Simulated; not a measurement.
# NaBTi3, a composed functional: a self-consistent calculation at fixed positions

Program: an electronic-structure code (development build), plane waves with its own PAW datasets. The cell is a crystal's, with a point defect. It was generated, and needn't be a real material.

## Input

Lengths are in Å, energies in eV and positions fractional. Keys for the starting density, mixing and convergence are left out.

```yaml
crystal:
  lattice:
    - [2.560614, 4.467078, -0.03134]
    - [-2.729297, 4.564468, 0.03494]
    - [-0.040092, 0.001257, 3.185166]
  atoms:
    - { symbol: Na, position: [0.058898, 0.985666, 0.986096] }
    - { symbol: B, position: [0.320675, 0.355247, 0.995886] }
    - { symbol: Ti, position: [0.470858, 0.48256, 0.500767] }
    - { symbol: Ti, position: [0.475441, 0.987284, 0.518136] }
    - { symbol: Ti, position: [0.981671, 0.488386, 0.471356] }
kpoints:
  mp_grid: { grid: [4, 4, 6], shift: [0.0, 0.5, 0.5] }
magnetization:
  spin_polarized: false
scf:
  occupations: { method: fermi_dirac }
  lower_state_search: "off"
hamiltonian:
  pseudopotentials: { kind: paw }
  xc: { exchange: r2scan, correlation: pbe }
basis:
  ecutwfc: 500
```

## Result

- Free energy: -9154.4325 eV per cell, -1830.8865 eV per atom (its zero depends on the PAW datasets)
- Energy extrapolated to zero smearing: -9154.3663 eV per cell
- Valence electrons: 48
- k-points at the start of the run: 48
- Spin: not polarised

Electrons near each atom are the smooth valence density's integral over a sphere (radii in Å: Na 1.40, B 1.15, Ti 1.40). The spheres may overlap, only waves up to 11 Å⁻¹ are summed, and the values aren't ionic charges.

| Atom | Electrons |
|---|---|
| Na 1 | 8.64 |
| B 2 | 3.28 |
| Ti 3 | 11.45 |
| Ti 4 | 11.06 |
| Ti 5 | 11.20 |

Long-wave Fourier components of the smooth valence density, as its integral over the cell times exp(-iG·r), in electrons:

| h k l | d, Å | Re | Im |
|---|---|---|---|
| 0 1 0 | 4.637 | -3.22 | -2.11 |
| 1 1 0 | 4.513 | -3.00 | -1.30 |
| 1 0 0 | 4.489 | -3.03 | -6.95 |
| 0 0 1 | 3.184 | -14.4 | 0.17 |
| 1 2 0 | 2.658 | 1.69 | -4.32 |
| 0 1 1 | 2.652 | 11.8 | 2.77 |
| 1 -1 0 | 2.643 | 0.61 | -2.71 |
| 1 0 -1 | 2.624 | 11.2 | -0.33 |
| 1 1 1 | 2.602 | 11.9 | 1.07 |
| 1 1 -1 | 2.602 | 11.7 | -0.85 |
| 0 1 -1 | 2.598 | 12.0 | -1.97 |
| 2 1 0 | 2.574 | 0.45 | -6.06 |
| 1 0 1 | 2.572 | 12.0 | -3.08 |
| 0 2 0 | 2.318 | 22.4 | 4.89 |

This state isn't known to be the ground state.
